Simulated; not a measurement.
# BiFeO3, a composed functional: a self-consistent calculation at fixed positions

Program: an electronic-structure code (development build), plane waves with its own PAW datasets. The cell is a known structure type with other elements put in, at an estimated volume. It was generated, and needn't be a real material.

## Input

Lengths are in Å, energies in eV and positions fractional. Keys for the starting density, mixing and convergence are left out.

```yaml
crystal:
  lattice:
    - [3.9156942, 0.0, 0.0]
    - [0.0, 3.9156942, 0.0]
    - [0.0, 0.0, 4.15278374]
  atoms:
    - { symbol: Bi, position: [0.0, 0.0, 0.0] }
    - { symbol: Fe, position: [0.5, 0.5, 0.5368] }
    - { symbol: O, position: [0.5, 0.5, 0.11] }
    - { symbol: O, position: [0.5, 0.0, 0.609] }
    - { symbol: O, position: [0.0, 0.5, 0.609] }
kpoints:
  mp_grid: { grid: [5, 5, 4], shift: [0.5, 0.5, 0.5] }
magnetization:
  spin_polarized: false
scf:
  occupations: { method: fermi_dirac, width: 0.0122 }
  lower_state_search: "off"
hamiltonian:
  pseudopotentials: { kind: paw }
  xc:
    exchange: { pbe: { weight: 1.0, kappa: 0.836, mu: 0.2178 } }
    correlation: lda
basis:
  ecutwfc: 420
```

## Result

- Free energy: -18724.2261 eV per cell, -3744.8452 eV per atom (its zero depends on the PAW datasets)
- Energy extrapolated to zero smearing: -18724.2241 eV per cell
- Valence electrons: 49
- k-points at the start of the run: 12
- Spin: not polarised

Electrons near each atom are the smooth valence density's integral over a sphere (radii in Å: Bi 1.40, Fe 1.40, O 0.95). The spheres may overlap, only waves up to 11 Å⁻¹ are summed, and the values aren't ionic charges.

| Atom | Electrons |
|---|---|
| Bi 1 | 12.42 |
| Fe 2 | 16.48 |
| O 3 | 5.64 |
| O 4 | 5.64 |
| O 5 | 5.64 |

Long-wave Fourier components of the smooth valence density, as its integral over the cell times exp(-iG·r), in electrons:

| h k l | d, Å | Re | Im |
|---|---|---|---|
| 0 0 1 | 4.153 | -6.63 | 6.26 |
| 0 1 0 | 3.916 | -8.12 | 0.00 |
| 1 0 0 | 3.916 | -8.12 | 0.00 |
| 0 1 1 | 2.849 | 14.8 | 0.27 |
| 0 1 -1 | 2.849 | 14.8 | -0.27 |
| 1 0 1 | 2.849 | 14.8 | 0.27 |
| 1 0 -1 | 2.849 | 14.8 | -0.27 |
| 1 1 0 | 2.769 | 13.7 | 0.00 |
| 1 -1 0 | 2.769 | 13.7 | 0.00 |
| 1 1 1 | 2.304 | 4.70 | -4.74 |
| 1 1 -1 | 2.304 | 4.70 | 4.74 |
| 1 -1 1 | 2.304 | 4.70 | -4.74 |
| 1 -1 -1 | 2.304 | 4.70 | 4.74 |
| 0 0 2 | 2.076 | 14.5 | -13.3 |

This state isn't known to be the ground state.
